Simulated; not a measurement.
# YSi2Pd2, r2SCANh: a self-consistent calculation at fixed positions

Program: an electronic-structure code (development build), plane waves with its own PAW datasets. The cell is a known structure type with other elements put in, then strained and with its atoms displaced. It was generated, and needn't be a real material.

## Input

Lengths are in Å, energies in eV and positions fractional. Keys for the starting density, mixing and convergence are left out.

```yaml
crystal:
  lattice:
    - [-0.111173, 4.012681, -0.062617]
    - [4.023603, -0.111173, -0.046682]
    - [2.011269, 2.024601, -4.971272]
  atoms:
    - { symbol: "Y", position: [0.008978, 0.008235, 0.992258] }
    - { symbol: Si, position: [0.364432, 0.360572, 0.255576] }
    - { symbol: Si, position: [0.614438, 0.615081, 0.75502] }
    - { symbol: Pd, position: [0.760236, 0.252519, 0.494951] }
    - { symbol: Pd, position: [0.24466, 0.742706, 0.497178] }
kpoints:
  mp_grid: { grid: [3, 3, 2], shift: [0, 0, 0] }
magnetization:
  spin_polarized: false
scf:
  occupations: { method: fermi_dirac, width: 0.043 }
hamiltonian:
  pseudopotentials: { kind: paw }
  xc: r2scanh
basis:
  ecutwfc: 500
```

## Result

The hybrid ran on the mesh above. Its free energy and density were then corrected to a 5×5×4 mesh, by adding the change that an r2SCAN run showed between the two meshes.

- Free energy: -19112.6112 eV per cell, -3822.5222 eV per atom (its zero depends on the PAW datasets)
- Valence electrons: 55
- k-points at the start of the run: 10
- Spin: not polarised

Electrons near each atom are the smooth valence density's integral over a sphere (radii in Å: Y 1.40, Si 1.40, Pd 1.40). The spheres may overlap, only waves up to 11 Å⁻¹ are summed, and the values aren't ionic charges.

| Atom | Electrons |
|---|---|
| Y 1 | 8.87 |
| Si 2 | 4.05 |
| Si 3 | 3.91 |
| Pd 4 | 17.88 |
| Pd 5 | 17.87 |

Long-wave Fourier components of the smooth valence density, as its integral over the cell times exp(-iG·r), in electrons:

| h k l | d, Å | Re | Im |
|---|---|---|---|
| 0 0 1 | 4.914 | -22.3 | -0.36 |
| 1 0 1 | 3.752 | 2.86 | -0.16 |
| 0 1 1 | 3.751 | 4.62 | -0.12 |
| 0 1 0 | 3.688 | 3.18 | -0.54 |
| 1 0 0 | 3.670 | 5.28 | -0.55 |
| 1 -1 0 | 2.920 | -15.8 | 0.66 |
| 1 1 1 | 2.761 | -15.5 | -0.61 |
| 1 0 2 | 2.576 | 5.87 | 0.20 |
| 0 1 2 | 2.570 | 4.79 | 0.18 |
| 1 -1 1 | 2.516 | 24.0 | 0.07 |
| 0 1 -1 | 2.510 | 5.61 | -0.33 |
| 1 -1 -1 | 2.504 | 23.8 | -1.31 |
| 1 0 -1 | 2.498 | 3.69 | -0.31 |
| 0 0 2 | 2.457 | 22.3 | 1.43 |

This state isn't known to be the ground state.
